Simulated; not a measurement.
# Ir2LiO6Ag3, PBE with spin-orbit coupling: a self-consistent calculation at fixed positions

Program: an electronic-structure code (development build), plane waves with its own PAW datasets. The cell is strained, with displaced atoms. It was generated, and needn't be a real material.

## Input

Lengths are in Å, energies in eV and positions fractional. Keys for the starting density, mixing and convergence are left out.

```yaml
crystal:
  lattice:
    - [2.670886, 4.706851, 0.044054]
    - [2.767497, -4.76267, -0.044048]
    - [1.851186, -0.07917, -6.352633]
  atoms:
    - { symbol: Ir, position: [0.341707, 0.672127, 0.014201] }
    - { symbol: Ir, position: [0.687473, 0.318753, 0.982996] }
    - { symbol: Li, position: [0.964633, 0.986814, 0.032758] }
    - { symbol: O, position: [0.397303, 0.367384, 0.816806] }
    - { symbol: O, position: [0.615355, 0.623813, 0.195454] }
    - { symbol: O, position: [0.75576, 0.067384, 0.858084] }
    - { symbol: O, position: [0.94432, 0.269937, 0.17891] }
    - { symbol: O, position: [0.27171, 0.958031, 0.19343] }
    - { symbol: O, position: [0.06778, 0.744548, 0.840606] }
    - { symbol: Ag, position: [0.825818, 0.124544, 0.498422] }
    - { symbol: Ag, position: [0.13927, 0.790546, 0.540394] }
    - { symbol: Ag, position: [0.451875, 0.441695, 0.503771] }
kpoints:
  mp_grid: { grid: [4, 4, 3], shift: [0.0, 0.5, 0.5] }
magnetization:
  noncollinear: true
  spin_orbit: true
scf:
  occupations: { method: gaussian, width: 0.2407 }
hamiltonian:
  pseudopotentials: { kind: paw_fr }
  xc: pbe
basis:
  ecutwfc: 420
```

## Result

- Free energy: -50312.8380 eV per cell, -4192.7365 eV per atom (its zero depends on the PAW datasets)
- Energy extrapolated to zero smearing: -50312.7327 eV per cell
- Valence electrons: 130
- k-points at the start of the run: 24
- Spin: spinor wavefunctions, with every site's spin moment under 0.01 μB

Electrons near each atom are the smooth valence density's integral over a sphere (radii in Å: Ir 1.40, Li 1.40, O 0.95, Ag 1.40). The spheres may overlap, only waves up to 11 Å⁻¹ are summed, and the values aren't ionic charges.

| Atom | Electrons |
|---|---|
| Ir 1 | 15.68 |
| Ir 2 | 15.96 |
| Li 3 | 3.80 |
| O 4 | 5.56 |
| O 5 | 5.59 |
| O 6 | 5.68 |
| O 7 | 5.63 |
| O 8 | 5.50 |
| O 9 | 5.63 |
| Ag 10 | 18.00 |
| Ag 11 | 18.16 |
| Ag 12 | 18.23 |

Long-wave Fourier components of the smooth valence density, as its integral over the cell times exp(-iG·r), in electrons:

| h k l | d, Å | Re | Im |
|---|---|---|---|
| 0 0 1 | 6.352 | -3.71 | 2.80 |
| 1 -1 0 | 4.733 | -9.52 | 2.69 |
| 0 1 0 | 4.600 | -7.10 | -2.59 |
| 1 0 0 | 4.544 | -6.49 | -1.20 |
| 0 1 1 | 4.281 | -8.13 | 0.94 |
| 1 0 1 | 4.189 | -7.97 | 6.68 |
| 1 -1 -1 | 3.830 | -19.9 | 3.16 |
| 1 -1 1 | 3.762 | -7.76 | -1.15 |
| 1 0 -1 | 3.344 | -9.92 | 2.50 |
| 0 1 -1 | 3.342 | -5.71 | 1.34 |
| 0 0 2 | 3.176 | 43.8 | -4.63 |
| 0 1 2 | 2.995 | 2.90 | -2.98 |
| 1 0 2 | 2.947 | -13.8 | -1.64 |
| 1 -2 0 | 2.718 | -30.1 | 11.6 |

This state isn't known to be the ground state.
